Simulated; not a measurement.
# Si6La10, PBE: a self-consistent calculation at fixed positions

Program: an electronic-structure code (development build), plane waves with its own PAW datasets. The cell is a slab in vacuum. It was generated, and needn't be a real material.

## Input

Lengths are in Å, energies in eV and positions fractional. Keys for the starting density, mixing and convergence are left out.

```yaml
crystal:
  lattice:
    - [9.137761, 0.0, 0.0]
    - [3.25619, -7.487085, 0.0]
    - [0.0, 0.0, 18.022417]
  atoms:
    - { symbol: Si, position: [0.865368, 0.094667, 0.303957] }
    - { symbol: Si, position: [0.614154, 0.696893, 0.114755] }
    - { symbol: Si, position: [0.198906, 0.328103, 0.160195] }
    - { symbol: Si, position: [0.429049, 0.881915, 0.349261] }
    - { symbol: Si, position: [0.313155, 0.471225, 0.246538] }
    - { symbol: Si, position: [0.070738, 0.839301, 0.048341] }
    - { symbol: La, position: [0.270943, 0.86287, 0.203936] }
    - { symbol: La, position: [0.009444, 0.493322, 0.002776] }
    - { symbol: La, position: [0.884742, 0.227842, 0.137354] }
    - { symbol: La, position: [0.102903, 0.286843, 0.316462] }
    - { symbol: La, position: [0.150679, 0.745546, 0.380917] }
    - { symbol: La, position: [0.912565, 0.747839, 0.207147] }
    - { symbol: La, position: [0.379122, 0.534883, 0.072532] }
    - { symbol: La, position: [0.644976, 0.518851, 0.270896] }
    - { symbol: La, position: [0.519298, 0.059363, 0.228999] }
    - { symbol: La, position: [0.29782, 0.04906, 0.022476] }
kpoints:
  mp_grid: { grid: [2, 3, 1], shift: [0.5, 0.5, 0.0] }
magnetization:
  spin_polarized: false
scf:
  occupations: { method: fermi_dirac, width: 0.0616 }
  lower_state_search: "off"
hamiltonian:
  pseudopotentials: { kind: paw }
  xc: pbe
basis:
  ecutwfc: 420
```

## Result

- Free energy: -66315.1674 eV per cell, -4144.6980 eV per atom (its zero depends on the PAW datasets)
- Energy extrapolated to zero smearing: -66314.9933 eV per cell
- Valence electrons: 134
- k-points at the start of the run: 3
- Spin: not polarised

Electrons near each atom are the smooth valence density's integral over a sphere (radii in Å: Si 1.40, La 1.40). The spheres may overlap, only waves up to 11 Å⁻¹ are summed, and the values aren't ionic charges.

| Atom | Electrons |
|---|---|
| Si 1 | 3.04 |
| Si 2 | 3.04 |
| Si 3 | 3.26 |
| Si 4 | 3.09 |
| Si 5 | 3.25 |
| Si 6 | 3.06 |
| La 7 | 8.29 |
| La 8 | 8.17 |
| La 9 | 8.18 |
| La 10 | 8.19 |
| La 11 | 8.16 |
| La 12 | 8.17 |
| La 13 | 8.23 |
| La 14 | 8.19 |
| La 15 | 8.25 |
| La 16 | 8.17 |

Long-wave Fourier components of the smooth valence density, as its integral over the cell times exp(-iG·r), in electrons:

| h k l | d, Å | Re | Im |
|---|---|---|---|
| 0 0 1 | 18.022 | 36.7 | -90.8 |
| 0 0 2 | 9.011 | -23.3 | -17.2 |
| 1 0 0 | 8.380 | 10.8 | -23.6 |
| 1 0 1 | 7.598 | -6.68 | -9.76 |
| 1 0 -1 | 7.598 | 11.2 | -4.49 |
| 0 1 0 | 7.487 | -3.66 | 6.72 |
| 1 1 0 | 7.186 | -0.39 | -11.0 |
| 0 1 1 | 6.914 | -0.24 | -4.24 |
| 0 1 -1 | 6.914 | -9.82 | -2.45 |
| 1 1 1 | 6.675 | -13.1 | -8.91 |
| 1 1 -1 | 6.675 | 0.78 | -1.21 |
| 1 0 2 | 6.136 | 10.3 | -6.66 |
| 1 0 -2 | 6.136 | 3.26 | -16.6 |
| 0 0 3 | 6.008 | 13.6 | 4.48 |

This state isn't known to be the ground state.
